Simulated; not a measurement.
# AlTe4, a composed functional: a self-consistent calculation at fixed positions

Program: an electronic-structure code (development build), plane waves with its own PAW datasets. The system is an isolated atom, molecule or cluster in a periodic box.

## Input

Lengths are in Å, energies in eV and positions fractional. Keys for the starting density, mixing and convergence are left out.

```yaml
crystal:
  lattice:
    - [11.640832, 0.0, 0.0]
    - [0.0, 11.640832, 0.0]
    - [0.0, 0.0, 11.640832]
  atoms:
    - { symbol: Al, position: [0.5, 0.5, 0.5] }
    - { symbol: Te, position: [0.625807432, 0.625807432, 0.628125385] }
    - { symbol: Te, position: [0.374192568, 0.374192568, 0.628125385] }
    - { symbol: Te, position: [0.374192568, 0.625807432, 0.371874615] }
    - { symbol: Te, position: [0.625807432, 0.374192568, 0.371874615] }
kpoints:
  mp_grid: { grid: [1, 1, 1], shift: [0.0, 0.0, 0.0] }
magnetization:
  spin_polarized: false
scf:
  occupations: { method: gaussian, width: 0.1511 }
  lower_state_search: "off"
hamiltonian:
  pseudopotentials: { kind: paw }
  xc: { exchange: r2scan, correlation: pbe }
basis:
  ecutwfc: 500
```

## Result

- Free energy: -28513.1577 eV per cell, -5702.6315 eV per atom (its zero depends on the PAW datasets)
- Energy extrapolated to zero smearing: -28513.0747 eV per cell
- Valence electrons: 67
- k-points at the start of the run: 1
- Spin: not polarised

Electrons near each atom are the smooth valence density's integral over a sphere (radii in Å: Al 1.40, Te 1.40). The spheres may overlap, only waves up to 11 Å⁻¹ are summed, and the values aren't ionic charges.

| Atom | Electrons |
|---|---|
| Al 1 | 2.26 |
| Te 2 | 13.96 |
| Te 3 | 13.96 |
| Te 4 | 13.96 |
| Te 5 | 13.96 |

Long-wave Fourier components of the smooth valence density, as its integral over the cell times exp(-iG·r), in electrons:

| h k l | d, Å | Re | Im |
|---|---|---|---|
| 0 0 1 | 11.641 | -45.1 | 0.00 |
| 0 1 0 | 11.641 | -45.8 | 0.00 |
| 1 0 0 | 11.641 | -45.8 | 0.00 |
| 0 1 1 | 8.231 | 31.0 | 0.00 |
| 0 1 -1 | 8.231 | 31.0 | 0.00 |
| 1 0 1 | 8.231 | 31.0 | 0.00 |
| 1 0 -1 | 8.231 | 31.0 | 0.00 |
| 1 1 0 | 8.231 | 31.5 | 0.00 |
| 1 -1 0 | 8.231 | 31.5 | 0.00 |
| 1 1 1 | 6.721 | -21.5 | -20.5 |
| 1 1 -1 | 6.721 | -21.5 | 20.5 |
| 1 -1 1 | 6.721 | -21.5 | 20.5 |
| 1 -1 -1 | 6.721 | -21.5 | -20.5 |
| 0 0 2 | 5.820 | -0.20 | 0.00 |

This state isn't known to be the ground state.
